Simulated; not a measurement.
# Si4Nd2Ru2, PBE: a self-consistent calculation at fixed positions

Program: an electronic-structure code (development build), plane waves with its own PAW datasets. The cell is disordered. It was generated, and needn't be a real material.

## Input

Lengths are in Å, energies in eV and positions fractional. Keys for the starting density, mixing and convergence are left out.

```yaml
crystal:
  lattice:
    - [4.53445, 0.278137, 0.376689]
    - [0.16922, 5.728469, -0.347254]
    - [-0.034633, -0.01171, 6.28352]
  atoms:
    - { symbol: Si, position: [0.452228, 0.328195, 0.62025] }
    - { symbol: Si, position: [0.278518, 0.365054, 0.977093] }
    - { symbol: Si, position: [0.08881, 0.088694, 0.764652] }
    - { symbol: Si, position: [0.777116, 0.370356, 0.963758] }
    - { symbol: Nd, position: [0.988072, 0.17311, 0.33546] }
    - { symbol: Nd, position: [0.4652, 0.666275, 0.306403] }
    - { symbol: Ru, position: [0.611312, 0.918802, 0.717909] }
    - { symbol: Ru, position: [0.99022, 0.760435, 0.998916] }
kpoints:
  mp_grid: { grid: [4, 3, 3], shift: [0.0, 0.0, 0.5] }
magnetization:
  spin_polarized: false
scf:
  occupations: { method: fermi_dirac }
  lower_state_search: "off"
hamiltonian:
  pseudopotentials: { kind: paw }
  xc: pbe
basis:
  ecutwfc: 420
```

## Result

- Free energy: -28958.1901 eV per cell, -3619.7738 eV per atom (its zero depends on the PAW datasets)
- Energy extrapolated to zero smearing: -28957.6284 eV per cell
- Valence electrons: 76
- k-points at the start of the run: 19
- Spin: not polarised

Electrons near each atom are the smooth valence density's integral over a sphere (radii in Å: Si 1.40, Nd 1.40, Ru 1.40). The spheres may overlap, only waves up to 11 Å⁻¹ are summed, and the values aren't ionic charges.

| Atom | Electrons |
|---|---|
| Si 1 | 3.56 |
| Si 2 | 4.02 |
| Si 3 | 3.95 |
| Si 4 | 3.80 |
| Nd 5 | 11.66 |
| Nd 6 | 11.63 |
| Ru 7 | 15.05 |
| Ru 8 | 15.13 |

Long-wave Fourier components of the smooth valence density, as its integral over the cell times exp(-iG·r), in electrons:

| h k l | d, Å | Re | Im |
|---|---|---|---|
| 0 0 1 | 6.250 | 5.50 | -0.42 |
| 0 1 0 | 5.707 | 9.72 | 12.1 |
| 1 0 0 | 4.526 | 2.90 | 5.70 |
| 0 1 -1 | 4.368 | -1.51 | -1.20 |
| 0 1 1 | 4.075 | -6.33 | 22.1 |
| 1 0 1 | 3.819 | 6.08 | -8.00 |
| 1 1 0 | 3.714 | -0.17 | 0.73 |
| 1 0 -1 | 3.530 | 19.5 | 7.10 |
| 1 -1 0 | 3.400 | 5.55 | 12.5 |
| 1 1 1 | 3.225 | -13.4 | -3.22 |
| 1 1 -1 | 3.161 | 9.76 | 30.1 |
| 1 -1 1 | 3.126 | 2.38 | -22.9 |
| 0 0 2 | 3.125 | -6.41 | 6.29 |
| 1 -1 -1 | 2.865 | -2.88 | -9.52 |

This state isn't known to be the ground state.
